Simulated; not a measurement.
# Zn2Na2Sb2, r2SCAN: a self-consistent calculation at fixed positions

Program: an electronic-structure code (development build), plane waves with its own PAW datasets. The cell matches entry 7221369 of the Crystallography Open Database, at 1.012 times its volume per atom.

## Input

Lengths are in Å, energies in eV and positions fractional. Keys for the starting density, mixing and convergence are left out.

```yaml
crystal:
  lattice:
    - [4.457345, 0.0, 0.0]
    - [0.0, 4.457345, 0.0]
    - [0.0, 0.0, 7.519259]
  atoms:
    - { symbol: Zn, position: [0.75, 0.25, 0.5] }
    - { symbol: Zn, position: [0.25, 0.75, 0.5] }
    - { symbol: Na, position: [0.25, 0.25, 0.153] }
    - { symbol: Na, position: [0.75, 0.75, 0.847] }
    - { symbol: Sb, position: [0.25, 0.25, 0.721] }
    - { symbol: Sb, position: [0.75, 0.75, 0.279] }
kpoints:
  mp_grid: { grid: [4, 4, 3], shift: [0.5, 0.5, 0.5] }
magnetization:
  spin_polarized: false
scf:
  occupations: { method: gaussian, width: 0.0342 }
  lower_state_search: "off"
hamiltonian:
  pseudopotentials: { kind: paw }
  xc: r2scan
basis:
  ecutwfc: 500
```

## Result

- Free energy: -22629.4183 eV per cell, -3771.5697 eV per atom (its zero depends on the PAW datasets)
- Energy extrapolated to zero smearing: -22629.4183 eV per cell
- Valence electrons: 72
- k-points at the start of the run: 6
- Spin: not polarised

Electrons near each atom are the smooth valence density's integral over a sphere (radii in Å: Zn 1.40, Na 1.40, Sb 1.40). The spheres may overlap, only waves up to 11 Å⁻¹ are summed, and the values aren't ionic charges.

| Atom | Electrons |
|---|---|
| Zn 1 | 11.16 |
| Zn 2 | 11.16 |
| Na 3 | 8.21 |
| Na 4 | 8.21 |
| Sb 5 | 13.21 |
| Sb 6 | 13.21 |

Long-wave Fourier components of the smooth valence density, as its integral over the cell times exp(-iG·r), in electrons:

| h k l | d, Å | Re | Im |
|---|---|---|---|
| 0 0 1 | 7.519 | -17.8 | 0.00 |
| 0 1 1 | 3.834 | 9.14 | 0.00 |
| 0 1 -1 | 3.834 | -9.14 | 0.00 |
| 1 0 1 | 3.834 | 9.14 | 0.00 |
| 1 0 -1 | 3.834 | -9.14 | 0.00 |
| 0 0 2 | 3.760 | -5.96 | 0.00 |
| 1 1 0 | 3.152 | -14.7 | 0.00 |
| 1 -1 0 | 3.152 | 14.7 | 0.00 |
| 1 1 1 | 2.907 | -21.0 | 0.00 |
| 1 1 -1 | 2.907 | -21.0 | 0.00 |
| 1 -1 1 | 2.907 | 21.0 | 0.00 |
| 1 -1 -1 | 2.907 | 21.0 | 0.00 |
| 0 1 2 | 2.874 | -18.3 | 0.00 |
| 0 1 -2 | 2.874 | 18.3 | 0.00 |

This state isn't known to be the ground state.
